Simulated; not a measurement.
# Ho2Yb4, r2SCAN with spin-orbit coupling: a self-consistent calculation at fixed positions

Program: an electronic-structure code (development build), plane waves with its own PAW datasets. The cell is a known structure type with other elements put in, at an estimated volume. It was generated, and needn't be a real material.

## Input

Lengths are in Å, energies in eV and positions fractional. Keys for the starting density, mixing and convergence are left out.

```yaml
crystal:
  lattice:
    - [0.0, 4.125901, 4.125901]
    - [4.125901, 0.0, 4.125901]
    - [4.125901, 4.125901, 0.0]
  atoms:
    - { symbol: Ho, position: [0.0, 0.0, 0.0], spin: 4, spin_axis: [0.70711, 0.70711, 0.0] }
    - { symbol: Ho, position: [0.25, 0.25, 0.25], spin: 4, spin_axis: [0.70711, 0.70711, 0.0] }
    - { symbol: Yb, position: [0.625, 0.625, 0.625], spin: 1, spin_axis: [0.70711, 0.70711, 0.0] }
    - { symbol: Yb, position: [0.125, 0.625, 0.625], spin: 1, spin_axis: [0.70711, 0.70711, 0.0] }
    - { symbol: Yb, position: [0.625, 0.625, 0.125], spin: 1, spin_axis: [0.70711, 0.70711, 0.0] }
    - { symbol: Yb, position: [0.625, 0.125, 0.625], spin: 1, spin_axis: [0.70711, 0.70711, 0.0] }
kpoints:
  mp_grid: { grid: [4, 4, 4], shift: [0.0, 0.0, 0.0] }
magnetization:
  noncollinear: true
  spin_orbit: true
scf:
  occupations: { method: fermi_dirac }
hamiltonian:
  pseudopotentials: { kind: paw_fr }
  xc: r2scan
basis:
  ecutwfc: 500
```

## Result

- Free energy: -77745.8949 eV per cell, -12957.6492 eV per atom (its zero depends on the PAW datasets)
- Energy extrapolated to zero smearing: -77745.7081 eV per cell
- Valence electrons: 138
- k-points at the start of the run: 18
- Spin: spinor wavefunctions
- Total spin moment of the cell: about (5.9, 5.9, 0.0) μB

Electrons near each atom are the smooth valence density's integral over a sphere (radii in Å: Ho 1.40, Yb 1.40). The spheres may overlap, only waves up to 11 Å⁻¹ are summed, and the values aren't ionic charges. The spin moments are the program's own, under a smooth weight round each atom that overlaps its neighbours', so an atom can show some of a neighbour's spin and they needn't add up to the total.

| Atom | Electrons | Spin moment (x, y, z), μB |
|---|---|---|
| Ho 1 | 18.86 | 2.71, 2.71, 0.00 |
| Ho 2 | 18.86 | 2.71, 2.71, 0.00 |
| Yb 3 | 22.44 | -0.01, -0.01, 0.00 |
| Yb 4 | 22.44 | -0.01, -0.01, 0.00 |
| Yb 5 | 22.44 | -0.01, -0.01, 0.00 |
| Yb 6 | 22.44 | -0.01, -0.01, 0.00 |

Long-wave Fourier components of the smooth valence density, as its integral over the cell times exp(-iG·r), in electrons:

| h k l | d, Å | Re | Im |
|---|---|---|---|
| 0 0 1 | 4.764 | -11.5 | 11.5 |
| 0 1 0 | 4.764 | -11.5 | 11.5 |
| 1 0 0 | 4.764 | -11.5 | 11.5 |
| 1 1 1 | 4.764 | -11.5 | -11.5 |
| 0 1 -1 | 2.917 | 26.4 | 0.00 |
| 1 0 -1 | 2.917 | 26.4 | 0.00 |
| 1 1 2 | 2.917 | 26.3 | 0.00 |
| 1 2 1 | 2.917 | 26.4 | 0.00 |
| 1 -1 0 | 2.917 | 26.4 | 0.00 |
| 2 1 1 | 2.917 | 26.4 | 0.00 |
| 0 1 2 | 2.488 | 31.9 | 31.9 |
| 0 2 1 | 2.488 | 31.9 | 31.9 |
| 1 0 2 | 2.488 | 31.9 | 31.9 |
| 1 1 -1 | 2.488 | 31.9 | -31.9 |

This state isn't known to be the ground state. An open f shell has many self-consistent states, and a run often ends in a higher one.
